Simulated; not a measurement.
# FeGa2Cd4, r2SCAN: a self-consistent calculation at fixed positions

Program: an electronic-structure code (development build), plane waves with its own PAW datasets. The cell is a known structure type with other elements put in, then strained and with its atoms displaced. It was generated, and needn't be a real material.

## Input

Lengths are in Å, energies in eV and positions fractional. Keys for the starting density, mixing and convergence are left out.

```yaml
crystal:
  lattice:
    - [3.711109, -0.050335, 0.041192]
    - [-1.899146, 3.220415, -0.017858]
    - [0.135907, 0.010431, 12.354712]
  atoms:
    - { symbol: Fe, position: [0.992076, 0.002426, 0.50258], spin: 4.0 }
    - { symbol: Ga, position: [0.320366, 0.653051, 0.207474] }
    - { symbol: Ga, position: [0.652443, 0.326927, 0.790259] }
    - { symbol: Cd, position: [0.331744, 0.669537, 0.872271] }
    - { symbol: Cd, position: [0.656226, 0.336341, 0.13335] }
    - { symbol: Cd, position: [0.338208, 0.666586, 0.393281] }
    - { symbol: Cd, position: [0.665891, 0.337287, 0.610763] }
kpoints:
  mp_grid: { grid: [6, 6, 2], shift: [0.5, 0.0, 0.5] }
magnetization:
  spin_polarized: true
scf:
  occupations: { method: fermi_dirac }
hamiltonian:
  pseudopotentials: { kind: paw }
  xc: r2scan
basis:
  ecutwfc: 500
```

## Result

- Free energy: -45131.9731 eV per cell, -6447.4247 eV per atom (its zero depends on the PAW datasets)
- Energy extrapolated to zero smearing: -45131.9289 eV per cell
- Valence electrons: 122
- k-points at the start of the run: 36
- Spin: collinear
- Total spin moment of the cell: about 2.7 μB

Electrons near each atom are the smooth valence density's integral over a sphere (radii in Å: Fe 1.40, Ga 1.40, Cd 1.40). The spheres may overlap, only waves up to 11 Å⁻¹ are summed, and the values aren't ionic charges. The spin moments are the program's own, from other spheres that don't overlap.

| Atom | Electrons | Spin moment, μB |
|---|---|---|
| Fe 1 | 15.61 | 2.77 |
| Ga 2 | 12.67 | -0.01 |
| Ga 3 | 12.66 | -0.01 |
| Cd 4 | 19.00 | 0.00 |
| Cd 5 | 19.06 | 0.00 |
| Cd 6 | 19.08 | 0.00 |
| Cd 7 | 19.16 | 0.01 |

Long-wave Fourier components of the smooth valence density, as its integral over the cell times exp(-iG·r), in electrons:

| h k l | d, Å | Re | Im |
|---|---|---|---|
| 0 0 1 | 12.352 | -12.8 | 0.21 |
| 0 0 2 | 6.176 | -1.03 | -0.86 |
| 0 0 3 | 4.117 | -38.0 | 1.07 |
| 1 -1 0 | 3.247 | -23.9 | -0.16 |
| 0 1 0 | 3.194 | -26.2 | -0.36 |
| 1 0 0 | 3.171 | -26.6 | -0.58 |
| 1 -1 1 | 3.154 | 0.76 | -1.56 |
| 1 -1 -1 | 3.126 | -26.1 | -0.64 |
| 0 1 1 | 3.094 | 0.31 | 1.59 |
| 0 1 -1 | 3.091 | -25.3 | -1.02 |
| 0 0 4 | 3.088 | -31.3 | 2.71 |
| 1 0 1 | 3.086 | -25.9 | -1.80 |
| 1 0 -1 | 3.056 | 0.50 | -1.22 |
| 1 -1 2 | 2.896 | -20.9 | 1.11 |

This state isn't known to be the ground state.
